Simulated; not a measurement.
# Fe2Se2, PBE with spin-orbit coupling: a self-consistent calculation at fixed positions

Program: an electronic-structure code (development build), plane waves with its own PAW datasets. The cell is strained, with displaced atoms. It was generated, and needn't be a real material.

## Input

Lengths are in Å, energies in eV and positions fractional. Keys for the starting density, mixing and convergence are left out.

```yaml
crystal:
  lattice:
    - [1.731469, 3.226069, 0.065807]
    - [-1.709486, 3.213378, -0.005686]
    - [0.116249, 0.056441, 5.926288]
  atoms:
    - { symbol: Fe, position: [0.070742, 0.900585, 0.962208], spin: 4, spin_axis: [0.01961, 0.00952, 0.99976] }
    - { symbol: Fe, position: [0.068258, 0.94053, 0.442511], spin: 4, spin_axis: [0.01961, 0.00952, 0.99976] }
    - { symbol: Se, position: [0.267437, 0.415465, 0.23827] }
    - { symbol: Se, position: [0.703502, 0.57207, 0.807075] }
kpoints:
  mp_grid: { grid: [6, 6, 3], shift: [0.5, 0.5, 0.0] }
magnetization:
  noncollinear: true
  spin_orbit: true
scf:
  occupations: { method: fermi_dirac }
hamiltonian:
  pseudopotentials: { kind: paw_fr }
  xc: pbe
basis:
  ecutwfc: 420
```

## Result

- Free energy: -19898.2087 eV per cell, -4974.5522 eV per atom (its zero depends on the PAW datasets)
- Energy extrapolated to zero smearing: -19898.1352 eV per cell
- Valence electrons: 64
- k-points at the start of the run: 108
- Spin: spinor wavefunctions
- Total spin moment of the cell: about (1.9, 0.1, 0.1) μB

Electrons near each atom are the smooth valence density's integral over a sphere (radii in Å: Fe 1.40, Se 1.40). The spheres may overlap, only waves up to 11 Å⁻¹ are summed, and the values aren't ionic charges. The spin moments are the program's own, under a smooth weight round each atom that overlaps its neighbours', so an atom can show some of a neighbour's spin and they needn't add up to the total.

| Atom | Electrons | Spin moment (x, y, z), μB |
|---|---|---|
| Fe 1 | 16.36 | -0.53, -0.08, -0.05 |
| Fe 2 | 15.78 | 2.26, 0.22, 0.14 |
| Se 3 | 15.61 | 0.09, 0.01, 0.01 |
| Se 4 | 15.43 | 0.00, 0.00, 0.00 |

Long-wave Fourier components of the smooth valence density, as the integral over the cell of the density times exp(-iG·r), in electrons:

| h k l | d, Å | Re | Im |
|---|---|---|---|
| 0 0 1 | 5.922 | 6.64 | -2.58 |
| 1 1 0 | 3.219 | 17.1 | 0.66 |
| 1 0 0 | 3.042 | 16.5 | -10.2 |
| 0 1 0 | 3.025 | 0.73 | 10.3 |
| 0 0 2 | 2.961 | -0.21 | 18.3 |
| 1 1 1 | 2.851 | 18.0 | 0.88 |
| 1 1 -1 | 2.807 | -18.9 | -1.79 |
| 1 0 1 | 2.756 | -20.7 | -0.51 |
| 0 1 -1 | 2.724 | 4.67 | 4.94 |
| 0 1 1 | 2.665 | -13.8 | 2.32 |
| 1 0 -1 | 2.658 | 18.6 | 5.07 |
| 1 1 2 | 2.200 | 25.6 | 9.62 |
| 1 0 2 | 2.170 | 14.0 | 3.72 |
| 1 1 -2 | 2.159 | 12.9 | -10.0 |

This state isn't known to be the ground state.
